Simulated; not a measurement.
# F6KAgCs2, a composed functional: a self-consistent calculation at fixed positions

Program: an electronic-structure code (development build), plane waves with its own PAW datasets. The cell is a slab in vacuum. It was generated, and needn't be a real material.

## Input

Lengths are in Å, energies in eV and positions fractional. Keys for the starting density, mixing and convergence are left out.

```yaml
crystal:
  lattice:
    - [6.545803, 0.0, 0.0]
    - [3.3325, 5.704773, 0.0]
    - [0.0, 0.0, 21.1424195]
  atoms:
    - { symbol: F, position: [0.267016, 0.805422, 0.40203535] }
    - { symbol: F, position: [0.451311, 0.446586, 0.53888425] }
    - { symbol: F, position: [0.983489, 0.451162, 0.53747728] }
    - { symbol: F, position: [0.804466, 0.817356, 0.40261957] }
    - { symbol: F, position: [0.813564, 0.266086, 0.40212609] }
    - { symbol: F, position: [0.447237, 0.991255, 0.53951773] }
    - { symbol: K, position: [0.624385, 0.626086, 0.47160576] }
    - { symbol: Ag, position: [0.295188, 0.291055, 0.59796465] }
    - { symbol: Cs, position: [0.293661, 0.293911, 0.40461594] }
    - { symbol: Cs, position: [0.965139, 0.962016, 0.533749] }
kpoints:
  mp_grid: { grid: [3, 3, 1], shift: [0.0, 0.0, 0.0] }
magnetization:
  spin_polarized: false
scf:
  occupations: { method: fermi_dirac, width: 0.0455 }
  lower_state_search: "off"
hamiltonian:
  pseudopotentials: { kind: paw }
  xc: { exchange: { rpw86: 0.12, b88: 0.88 }, correlation: pbesol }
efield:
  axis: 3
  dipole_correction: true
  amplitude: -0.003
basis:
  ecutwfc: 420
```

## Result

- Free energy: -25456.7284 eV per cell, -2545.6728 eV per atom (its zero depends on the PAW datasets)
- Energy extrapolated to zero smearing: -25456.6403 eV per cell
- Valence electrons: 88
- k-points at the start of the run: 5
- Spin: not polarised

Electrons near each atom are the smooth valence density's integral over a sphere (radii in Å: F 0.96, K 1.40, Ag 1.40, Cs 1.40). The spheres may overlap, only waves up to 11 Å⁻¹ are summed, and the values aren't ionic charges.

| Atom | Electrons |
|---|---|
| F 1 | 6.50 |
| F 2 | 6.63 |
| F 3 | 6.63 |
| F 4 | 6.49 |
| F 5 | 6.50 |
| F 6 | 6.64 |
| K 7 | 7.93 |
| Ag 8 | 17.87 |
| Cs 9 | 6.68 |
| Cs 10 | 6.67 |

Long-wave Fourier components of the smooth valence density, as the integral over the cell of the density times exp(-iG·r), in electrons:

| h k l | d, Å | Re | Im |
|---|---|---|---|
| 0 0 1 | 21.142 | -77.3 | -1.00 |
| 0 0 2 | 10.571 | 49.7 | -0.06 |
| 0 0 3 | 7.048 | -16.0 | 4.03 |
| 0 1 0 | 5.705 | -6.65 | -13.5 |
| 1 1 0 | 5.703 | -13.8 | 4.54 |
| 1 0 0 | 5.652 | -7.33 | -13.0 |
| 0 1 1 | 5.508 | 16.9 | 7.20 |
| 0 1 -1 | 5.508 | -4.36 | 13.7 |
| 1 1 1 | 5.506 | 5.95 | -12.5 |
| 1 1 -1 | 5.506 | 17.0 | 7.03 |
| 1 0 1 | 5.460 | 17.3 | 6.54 |
| 1 0 -1 | 5.460 | -3.76 | 13.5 |
| 0 0 4 | 5.286 | -11.9 | -10.1 |
| 0 1 2 | 5.020 | -22.9 | 2.27 |

This state isn't known to be the ground state.
